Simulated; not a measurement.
# HIn, revPBE0: a self-consistent calculation at fixed positions

Program: an electronic-structure code (development build), plane waves with its own PAW datasets. The cell is a known structure type with other elements put in, then strained and with its atoms displaced. It was generated, and needn't be a real material.

## Input

Lengths are in Å, energies in eV and positions fractional. Keys for the starting density, mixing and convergence are left out.

```yaml
crystal:
  lattice:
    - [3.234637, -0.005461, 0.03584]
    - [-0.005461, 3.205255, 0.047641]
    - [0.03584, 0.047641, 3.169733]
  atoms:
    - { symbol: H, position: [0.918816, 0.995151, 0.95585] }
    - { symbol: In, position: [0.500198, 0.499361, 0.480723] }
kpoints:
  mp_grid: { grid: [4, 4, 4], shift: [0, 0, 0] }
magnetization:
  spin_polarized: false
scf:
  occupations: { method: fermi_dirac }
hamiltonian:
  pseudopotentials: { kind: paw }
  xc: revpbe0
basis:
  ecutwfc: 420
```

## Result

The hybrid ran on the mesh above. Its free energy and density were then corrected to a 6×6×6 mesh, by adding the change that a revPBE run showed between the two meshes.

- Free energy: -5620.2130 eV per cell, -2810.1065 eV per atom (its zero depends on the PAW datasets)
- Valence electrons: 14
- k-points at the start of the run: 36
- Spin: not polarised

Electrons near each atom are the smooth valence density's integral over a sphere (radii in Å: H 0.66, In 1.40). The spheres may overlap, only waves up to 11 Å⁻¹ are summed, and the values aren't ionic charges.

| Atom | Electrons |
|---|---|
| H 1 | 0.55 |
| In 2 | 11.30 |

Long-wave Fourier components of the smooth valence density, as its integral over the cell times exp(-iG·r), in electrons:

| h k l | d, Å | Re | Im |
|---|---|---|---|
| 1 0 0 | 3.234 | -7.32 | 0.36 |
| 0 1 0 | 3.204 | -7.20 | -0.01 |
| 0 0 1 | 3.168 | -7.09 | -0.75 |
| 1 0 1 | 2.289 | 6.02 | 1.09 |
| 0 1 1 | 2.287 | 6.15 | 0.88 |
| 1 -1 0 | 2.281 | 6.15 | 0.24 |
| 1 1 0 | 2.272 | 6.10 | 0.32 |
| 1 0 -1 | 2.238 | 6.01 | -0.54 |
| 0 1 -1 | 2.220 | 5.96 | -0.77 |
| 1 1 1 | 1.879 | -4.10 | -0.28 |
| 1 -1 -1 | 1.856 | -3.91 | 0.61 |
| 1 -1 1 | 1.846 | -3.98 | -0.26 |
| 1 1 -1 | 1.815 | -3.79 | 0.58 |
| 2 0 0 | 1.617 | 3.46 | 0.20 |

This state isn't known to be the ground state.
